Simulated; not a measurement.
# Au, PBE: a self-consistent calculation at fixed positions

Program: an electronic-structure code (development build), plane waves with its own PAW datasets. The system is an isolated atom, molecule or cluster in a periodic box.

## Input

Lengths are in Å, energies in eV and positions fractional. Keys for the starting density, mixing and convergence are left out.

```yaml
crystal:
  lattice:
    - [9.304073, 0.0, 0.0]
    - [0.0, 9.304073, 0.0]
    - [0.0, 0.0, 9.304073]
  atoms:
    - { symbol: Au, position: [0.5, 0.5, 0.5], spin: 1.0 }
kpoints:
  mp_grid: { grid: [1, 1, 1], shift: [0.0, 0.0, 0.0] }
magnetization:
  spin_polarized: true
scf:
  occupations: { method: gaussian, width: 0.1739 }
hamiltonian:
  pseudopotentials: { kind: paw }
  xc: pbe
basis:
  ecutwfc: 420
```

## Result

- Free energy: -13146.2846 eV per cell, -13146.2846 eV per atom (its zero depends on the PAW datasets)
- Energy extrapolated to zero smearing: -13146.2839 eV per cell
- Valence electrons: 19
- k-points at the start of the run: 1
- Spin: collinear
- Total spin moment of the cell: about 1.0 μB

Electrons near each atom are the smooth valence density's integral over a sphere (radii in Å: Au 1.40). The spheres may overlap, only waves up to 11 Å⁻¹ are summed, and the values aren't ionic charges. The spin moments are the program's own, from other spheres that don't overlap.

| Atom | Electrons | Spin moment, μB |
|---|---|---|
| Au 1 | 17.55 | 0.99 |

Long-wave Fourier components of the smooth valence density, as its integral over the cell times exp(-iG·r), in electrons:

| h k l | d, Å | Re | Im |
|---|---|---|---|
| 0 0 1 | 9.304 | -18.0 | 0.00 |
| 0 1 0 | 9.304 | -18.0 | 0.00 |
| 1 0 0 | 9.304 | -18.0 | 0.00 |
| 0 1 1 | 6.579 | 17.0 | 0.00 |
| 0 1 -1 | 6.579 | 17.0 | 0.00 |
| 1 0 1 | 6.579 | 17.0 | 0.00 |
| 1 0 -1 | 6.579 | 17.0 | 0.00 |
| 1 1 0 | 6.579 | 17.0 | 0.00 |
| 1 -1 0 | 6.579 | 17.0 | 0.00 |
| 1 1 1 | 5.372 | -16.2 | 0.00 |
| 1 1 -1 | 5.372 | -16.2 | 0.00 |
| 1 -1 1 | 5.372 | -16.2 | 0.00 |
| 1 -1 -1 | 5.372 | -16.2 | 0.00 |
| 0 0 2 | 4.652 | 15.4 | 0.00 |

This state isn't known to be the ground state.
